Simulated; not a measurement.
# BF4, LC-ωPBE: a self-consistent calculation at fixed positions

Program: an electronic-structure code (development build), plane waves with its own PAW datasets. The system is an isolated atom, molecule or cluster in a periodic box.

## Input

Lengths are in Å, energies in eV and positions fractional. Keys for the starting density, mixing and convergence are left out.

```yaml
crystal:
  lattice:
    - [10.732494, 0.0, 0.0]
    - [0.0, 10.732494, 0.0]
    - [0.0, 0.0, 10.732494]
  atoms:
    - { symbol: B, position: [0.5, 0.5, 0.5], spin: 0.2 }
    - { symbol: F, position: [0.57644207, 0.57644207, 0.57644207], spin: 0.2 }
    - { symbol: F, position: [0.57644207, 0.42355793, 0.42355793], spin: 0.2 }
    - { symbol: F, position: [0.42355793, 0.57644207, 0.42355793], spin: 0.2 }
    - { symbol: F, position: [0.42355793, 0.42355793, 0.57644207], spin: 0.2 }
kpoints:
  mp_grid: { grid: [1, 1, 1], shift: [0, 0, 0] }
magnetization:
  spin_polarized: true
scf:
  occupations: { method: fermi_dirac }
hamiltonian:
  pseudopotentials: { kind: paw }
  xc: lc_wpbe
basis:
  ecutwfc: 420
```

## Result

- Free energy: -3392.3912 eV per cell, -678.4782 eV per atom (its zero depends on the PAW datasets)
- Energy extrapolated to zero smearing: -3392.3912 eV per cell
- Valence electrons: 31
- k-points at the start of the run: 1
- Spin: collinear
- Total spin moment of the cell: about 1.0 μB

Electrons near each atom are the smooth valence density's integral over a sphere (radii in Å: B 1.15, F 0.96). The spheres may overlap, only waves up to 11 Å⁻¹ are summed, and the values aren't ionic charges. The spin moments are the program's own, from other spheres that don't overlap.

| Atom | Electrons | Spin moment, μB |
|---|---|---|
| B 1 | 5.69 | -0.01 |
| F 2 | 6.70 | 0.20 |
| F 3 | 6.70 | 0.20 |
| F 4 | 6.70 | 0.20 |
| F 5 | 6.70 | 0.20 |

Long-wave Fourier components of the smooth valence density, as its integral over the cell times exp(-iG·r), in electrons:

| h k l | d, Å | Re | Im |
|---|---|---|---|
| 0 0 1 | 10.732 | -27.0 | 0.00 |
| 0 1 0 | 10.732 | -27.0 | 0.00 |
| 1 0 0 | 10.732 | -27.0 | 0.00 |
| 0 1 1 | 7.589 | 23.6 | 0.00 |
| 0 1 -1 | 7.589 | 23.6 | 0.00 |
| 1 0 1 | 7.589 | 23.6 | 0.00 |
| 1 0 -1 | 7.589 | 23.6 | 0.00 |
| 1 1 0 | 7.589 | 23.6 | 0.00 |
| 1 -1 0 | 7.589 | 23.6 | 0.00 |
| 1 1 1 | 6.196 | -20.6 | -2.64 |
| 1 1 -1 | 6.196 | -20.6 | 2.64 |
| 1 -1 1 | 6.196 | -20.6 | 2.64 |
| 1 -1 -1 | 6.196 | -20.6 | -2.64 |
| 0 0 2 | 5.366 | 16.8 | 0.00 |

This state isn't known to be the ground state.
